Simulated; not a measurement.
# Al2B2O6, r2SCAN: a self-consistent calculation at fixed positions

Program: an electronic-structure code (development build), plane waves with its own PAW datasets. The cell matches entry 9011185 of the Crystallography Open Database, at 1.016 times its volume per atom.

## Input

Lengths are in Å, energies in eV and positions fractional. Keys for the starting density, mixing and convergence are left out.

```yaml
crystal:
  lattice:
    - [2.24383419, 1.29548022, 4.60616864]
    - [-2.24383419, 1.29548022, 4.60616864]
    - [0.0, -2.59096044, 4.60616864]
  atoms:
    - { symbol: Al, position: [0.0, 0.0, 0.0] }
    - { symbol: Al, position: [0.5, 0.5, 0.5] }
    - { symbol: B, position: [0.25, 0.25, 0.25] }
    - { symbol: B, position: [0.75, 0.75, 0.75] }
    - { symbol: O, position: [0.94099, 0.55901, 0.25] }
    - { symbol: O, position: [0.25, 0.94099, 0.55901] }
    - { symbol: O, position: [0.55901, 0.25, 0.94099] }
    - { symbol: O, position: [0.05901, 0.44099, 0.75] }
    - { symbol: O, position: [0.75, 0.05901, 0.44099] }
    - { symbol: O, position: [0.44099, 0.75, 0.05901] }
kpoints:
  mp_grid: { grid: [5, 5, 5], shift: [0.0, 0.0, 0.0] }
magnetization:
  spin_polarized: false
scf:
  occupations: { method: cold, width: 0.0357 }
  lower_state_search: "off"
hamiltonian:
  pseudopotentials: { kind: paw }
  xc: r2scan
basis:
  ecutwfc: 500
```

## Result

- Free energy: -4819.3747 eV per cell, -481.9375 eV per atom (its zero depends on the PAW datasets)
- Energy extrapolated to zero smearing: -4819.3747 eV per cell
- Valence electrons: 48
- k-points at the start of the run: 19
- Spin: not polarised

Electrons near each atom are the smooth valence density's integral over a sphere (radii in Å: Al 1.40, B 1.15, O 0.95). The spheres may overlap, only waves up to 11 Å⁻¹ are summed, and the values aren't ionic charges.

| Atom | Electrons |
|---|---|
| Al 1 | 3.43 |
| Al 2 | 3.43 |
| B 3 | 5.19 |
| B 4 | 5.19 |
| O 5 | 6.01 |
| O 6 | 6.01 |
| O 7 | 6.01 |
| O 8 | 6.01 |
| O 9 | 6.01 |
| O 10 | 6.01 |

Long-wave Fourier components of the smooth valence density, as its integral over the cell times exp(-iG·r), in electrons:

| h k l | d, Å | Re | Im |
|---|---|---|---|
| 1 1 0 | 3.387 | -4.08 | 0.00 |
| 0 1 1 | 3.387 | -4.08 | 0.00 |
| 1 0 1 | 3.387 | -4.08 | 0.00 |
| 1 1 2 | 2.582 | 4.29 | 0.00 |
| 1 2 1 | 2.582 | 4.29 | 0.00 |
| 2 1 1 | 2.582 | 4.29 | 0.00 |
| 2 2 2 | 2.303 | -23.5 | 0.00 |
| 0 1 -1 | 2.244 | -9.24 | 0.00 |
| 1 0 -1 | 2.244 | -9.24 | 0.00 |
| 1 -1 0 | 2.244 | -9.24 | 0.00 |
| 1 2 0 | 2.017 | 16.0 | 0.00 |
| 0 1 2 | 2.017 | 16.0 | 0.00 |
| 1 0 2 | 2.017 | -16.0 | 0.00 |
| 2 1 0 | 2.017 | -16.0 | 0.00 |

This state isn't known to be the ground state.
